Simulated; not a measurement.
# Dy4Ga8, a composed functional: a self-consistent calculation at fixed positions

Program: an electronic-structure code (development build), plane waves with its own PAW datasets. The cell is a known structure type with other elements put in, at an estimated volume. It was generated, and needn't be a real material.

## Input

Lengths are in Å, energies in eV and positions fractional. Keys for the starting density, mixing and convergence are left out.

```yaml
crystal:
  lattice:
    - [6.340875, 0.0, 0.0]
    - [0.0, 6.358468, 0.0]
    - [-2.540445, 0.0, 5.928172]
  atoms:
    - { symbol: Dy, position: [0.282, 0.0, 0.293] }
    - { symbol: Dy, position: [0.718, 0.5, 0.207] }
    - { symbol: Dy, position: [0.718, 0.0, 0.707] }
    - { symbol: Dy, position: [0.282, 0.5, 0.793] }
    - { symbol: Ga, position: [0.338, 0.366, 0.182] }
    - { symbol: Ga, position: [0.662, 0.866, 0.318] }
    - { symbol: Ga, position: [0.662, 0.634, 0.818] }
    - { symbol: Ga, position: [0.338, 0.134, 0.682] }
    - { symbol: Ga, position: [0.151, 0.625, 0.37] }
    - { symbol: Ga, position: [0.849, 0.125, 0.13] }
    - { symbol: Ga, position: [0.849, 0.375, 0.63] }
    - { symbol: Ga, position: [0.151, 0.875, 0.87] }
kpoints:
  mp_grid: { grid: [3, 3, 3], shift: [0.5, 0.0, 0.0] }
magnetization:
  spin_polarized: false
scf:
  occupations: { method: fermi_dirac, width: 0.0297 }
  lower_state_search: "off"
hamiltonian:
  pseudopotentials: { kind: paw }
  xc: { exchange: { b88: 0.84, rpw86: 0.16 }, correlation: pbe }
basis:
  ecutwfc: 420
```

## Result

- Free energy: -72911.8566 eV per cell, -6075.9881 eV per atom (its zero depends on the PAW datasets)
- Energy extrapolated to zero smearing: -72911.6720 eV per cell
- Valence electrons: 184
- k-points at the start of the run: 10
- Spin: not polarised

Electrons near each atom are the smooth valence density's integral over a sphere (radii in Å: Dy 1.40, Ga 1.40). The spheres may overlap, only waves up to 11 Å⁻¹ are summed, and the values aren't ionic charges.

| Atom | Electrons |
|---|---|
| Dy 1 | 18.48 |
| Dy 2 | 18.48 |
| Dy 3 | 18.48 |
| Dy 4 | 18.48 |
| Ga 5 | 12.32 |
| Ga 6 | 12.32 |
| Ga 7 | 12.32 |
| Ga 8 | 12.32 |
| Ga 9 | 12.13 |
| Ga 10 | 12.13 |
| Ga 11 | 12.13 |
| Ga 12 | 12.13 |

Long-wave Fourier components of the smooth valence density, as its integral over the cell times exp(-iG·r), in electrons:

| h k l | d, Å | Re | Im |
|---|---|---|---|
| 1 0 0 | 5.828 | -11.2 | 0.00 |
| 0 1 1 | 4.336 | -7.83 | 0.00 |
| 0 1 -1 | 4.336 | -7.83 | 0.00 |
| 1 1 0 | 4.296 | -2.60 | 0.00 |
| 1 -1 0 | 4.296 | 2.60 | 0.00 |
| 1 1 -1 | 4.088 | 39.7 | 0.00 |
| 1 -1 -1 | 4.088 | 39.7 | 0.00 |
| 1 0 -2 | 3.200 | -12.3 | 0.00 |
| 0 2 0 | 3.179 | 48.4 | 0.00 |
| 1 1 1 | 3.080 | 4.32 | 0.00 |
| 1 -1 1 | 3.080 | 4.32 | 0.00 |
| 0 0 2 | 2.964 | -68.8 | 0.00 |
| 2 0 0 | 2.914 | -72.9 | 0.00 |
| 1 1 -2 | 2.858 | 17.5 | 0.00 |

This state isn't known to be the ground state.
